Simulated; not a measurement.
# PbVO3Ga, PBE0: a self-consistent calculation at fixed positions

Program: an electronic-structure code (development build), plane waves with its own PAW datasets. The cell is a crystal's, with a point defect. It was generated, and needn't be a real material.

## Input

Lengths are in Å, energies in eV and positions fractional. Keys for the starting density, mixing and convergence are left out.

```yaml
crystal:
  lattice:
    - [4.152198, -0.003625, 0.007949]
    - [-0.003625, 4.136609, -0.012983]
    - [0.009773, -0.015962, 5.077742]
  atoms:
    - { symbol: Pb, position: [0.026559, 0.008816, 0.991759] }
    - { symbol: V, position: [0.504841, 0.528216, 0.555069] }
    - { symbol: O, position: [0.466643, 0.511495, 0.194715] }
    - { symbol: O, position: [0.457515, 0.01266, 0.701457] }
    - { symbol: O, position: [0.007223, 0.528361, 0.666806] }
    - { symbol: Ga, position: [0.903785, 0.926259, 0.457475] }
kpoints:
  mp_grid: { grid: [3, 3, 2], shift: [0, 0, 0] }
magnetization:
  spin_polarized: false
scf:
  occupations: { method: fermi_dirac, width: 0.0519 }
hamiltonian:
  pseudopotentials: { kind: paw }
  xc: pbe0
basis:
  ecutwfc: 420
```

## Result

The hybrid ran on the mesh above. Its free energy and density were then corrected to a 4×4×4 mesh, by adding the change that a PBE run showed between the two meshes.

- Free energy: -20300.9294 eV per cell, -3383.4882 eV per atom (its zero depends on the PAW datasets)
- Valence electrons: 58
- k-points at the start of the run: 10
- Spin: not polarised

Electrons near each atom are the smooth valence density's integral over a sphere (radii in Å: Pb 1.40, V 1.40, O 0.95, Ga 1.40). The spheres may overlap, only waves up to 11 Å⁻¹ are summed, and the values aren't ionic charges.

| Atom | Electrons |
|---|---|
| Pb 1 | 11.99 |
| V 2 | 12.43 |
| O 3 | 5.58 |
| O 4 | 5.64 |
| O 5 | 5.67 |
| Ga 6 | 12.34 |

Long-wave Fourier components of the smooth valence density, as its integral over the cell times exp(-iG·r), in electrons:

| h k l | d, Å | Re | Im |
|---|---|---|---|
| 0 0 1 | 5.078 | -12.6 | 6.01 |
| 1 0 0 | 4.152 | 3.44 | 1.98 |
| 0 1 0 | 4.136 | 4.26 | 6.72 |
| 1 0 1 | 3.220 | 7.86 | -7.01 |
| 0 1 -1 | 3.217 | 6.54 | -6.33 |
| 1 0 -1 | 3.208 | 4.07 | -6.07 |
| 0 1 1 | 3.197 | 7.72 | -5.92 |
| 1 -1 0 | 2.933 | 19.9 | 0.86 |
| 1 1 0 | 2.928 | 15.0 | 5.31 |
| 1 -1 1 | 2.548 | -1.34 | -11.9 |
| 0 0 2 | 2.539 | 10.5 | -7.99 |
| 1 1 -1 | 2.538 | -2.90 | 2.37 |
| 1 1 1 | 2.535 | 2.95 | -16.1 |
| 1 -1 -1 | 2.532 | -6.93 | 8.31 |

This state isn't known to be the ground state.
